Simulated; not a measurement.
# Rb2S, a composed functional: a self-consistent calculation at fixed positions

Program: an electronic-structure code (development build), plane waves with its own PAW datasets. The cell matches entry 1010429 of the Crystallography Open Database, at 1.022 times its volume per atom.

## Input

Lengths are in Å, energies in eV and positions fractional. Keys for the starting density, mixing and convergence are left out.

```yaml
crystal:
  lattice:
    - [0.0, 3.852166, 3.852166]
    - [3.852166, 0.0, 3.852166]
    - [3.852166, 3.852166, 0.0]
  atoms:
    - { symbol: Rb, position: [0.25, 0.25, 0.25] }
    - { symbol: Rb, position: [0.75, 0.75, 0.75] }
    - { symbol: S, position: [0.0, 0.0, 0.0] }
kpoints:
  mp_grid: { grid: [2, 2, 2], shift: [0, 0, 0] }
magnetization:
  spin_polarized: false
scf:
  occupations: { method: fermi_dirac }
hamiltonian:
  pseudopotentials: { kind: paw }
  xc:
    exchange: hjs_pbesol
    correlation: pbesol
    exx: { coeff: 0.25, omega: 0.263 }
basis:
  ecutwfc: 420
```

## Result

The hybrid ran on the mesh above. Its free energy and density were then corrected to a 4×4×4 mesh, by adding the change that a PBEsol run showed between the two meshes.

- Free energy: -7360.7478 eV per cell, -2453.5826 eV per atom (its zero depends on the PAW datasets)
- Valence electrons: 24
- k-points at the start of the run: 3
- Spin: not polarised

Electrons near each atom are the smooth valence density's integral over a sphere (radii in Å: Rb 1.40, S 1.32). The spheres may overlap, only waves up to 11 Å⁻¹ are summed, and the values aren't ionic charges.

| Atom | Electrons |
|---|---|
| Rb 1 | 7.48 |
| Rb 2 | 7.48 |
| S 3 | 5.25 |

Long-wave Fourier components of the smooth valence density, as its integral over the cell times exp(-iG·r), in electrons:

| h k l | d, Å | Re | Im |
|---|---|---|---|
| 0 0 1 | 4.448 | 4.55 | 0.00 |
| 0 1 0 | 4.448 | 4.55 | 0.00 |
| 1 0 0 | 4.448 | 4.55 | 0.00 |
| 1 1 1 | 4.448 | 4.55 | 0.00 |
| 0 1 1 | 3.852 | -6.99 | 0.00 |
| 1 0 1 | 3.852 | -6.99 | 0.00 |
| 1 1 0 | 3.852 | -6.99 | 0.00 |
| 0 1 -1 | 2.724 | 9.41 | 0.00 |
| 1 0 -1 | 2.724 | 9.41 | 0.00 |
| 1 1 2 | 2.724 | 9.41 | 0.00 |
| 1 2 1 | 2.724 | 9.41 | 0.00 |
| 1 -1 0 | 2.724 | 9.41 | 0.00 |
| 2 1 1 | 2.724 | 9.41 | 0.00 |
| 0 1 2 | 2.323 | 1.31 | 0.00 |

This state isn't known to be the ground state.
